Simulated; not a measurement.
# Cl6K2Nb, PBE: a self-consistent calculation at fixed positions

Program: an electronic-structure code (development build), plane waves with its own PAW datasets. The cell is a known structure type with other elements put in, then strained and with its atoms displaced. It was generated, and needn't be a real material.

## Input

Lengths are in Å, energies in eV and positions fractional. Keys for the starting density, mixing and convergence are left out.

```yaml
crystal:
  lattice:
    - [0.037399, 4.950467, 4.930392]
    - [5.003351, 0.00302, 4.964771]
    - [4.93092, 4.912416, 0.075451]
  atoms:
    - { symbol: Cl, position: [0.770963, 0.23887, 0.221189] }
    - { symbol: Cl, position: [0.262474, 0.747002, 0.261627] }
    - { symbol: Cl, position: [0.231722, 0.765323, 0.752462] }
    - { symbol: Cl, position: [0.744066, 0.257912, 0.724167] }
    - { symbol: Cl, position: [0.24693, 0.251152, 0.74292] }
    - { symbol: Cl, position: [0.76745, 0.754807, 0.239899] }
    - { symbol: K, position: [0.268852, 0.23053, 0.236518] }
    - { symbol: K, position: [0.750626, 0.737962, 0.760545] }
    - { symbol: Nb, position: [0.992314, 0.004145, 0.004141] }
kpoints:
  mp_grid: { grid: [3, 3, 3], shift: [0.0, 0.0, 0.0] }
magnetization:
  spin_polarized: false
scf:
  occupations: { method: fermi_dirac }
  lower_state_search: "off"
hamiltonian:
  pseudopotentials: { kind: paw }
  xc: pbe
basis:
  ecutwfc: 420
```

## Result

- Free energy: -14118.8430 eV per cell, -1568.7603 eV per atom (its zero depends on the PAW datasets)
- Energy extrapolated to zero smearing: -14118.7377 eV per cell
- Valence electrons: 73
- k-points at the start of the run: 14
- Spin: not polarised

Electrons near each atom are the smooth valence density's integral over a sphere (radii in Å: Cl 1.28, K 1.40, Nb 1.40). The spheres may overlap, only waves up to 11 Å⁻¹ are summed, and the values aren't ionic charges.

| Atom | Electrons |
|---|---|
| Cl 1 | 6.32 |
| Cl 2 | 6.20 |
| Cl 3 | 6.25 |
| Cl 4 | 6.19 |
| Cl 5 | 6.23 |
| Cl 6 | 6.28 |
| K 7 | 7.79 |
| K 8 | 7.79 |
| Nb 9 | 11.32 |

Long-wave Fourier components of the smooth valence density, as its integral over the cell times exp(-iG·r), in electrons:

| h k l | d, Å | Re | Im |
|---|---|---|---|
| 1 1 1 | 5.736 | 9.61 | -0.02 |
| 0 1 0 | 5.731 | 11.5 | -0.23 |
| 1 0 0 | 5.678 | 11.0 | 0.42 |
| 0 0 1 | 5.620 | 11.3 | -0.11 |
| 0 1 1 | 4.947 | 7.33 | -2.05 |
| 1 0 1 | 4.930 | 6.93 | 1.59 |
| 1 1 0 | 4.909 | 6.97 | -0.23 |
| 1 2 1 | 3.524 | 10.6 | 1.21 |
| 1 -1 0 | 3.505 | 10.6 | -1.45 |
| 2 1 1 | 3.493 | 10.7 | 1.20 |
| 1 1 2 | 3.479 | 10.9 | -0.88 |
| 0 1 -1 | 3.464 | 10.5 | 1.35 |
| 1 0 -1 | 3.446 | 10.6 | 0.83 |
| 0 2 1 | 3.002 | 3.99 | -0.92 |

This state isn't known to be the ground state.
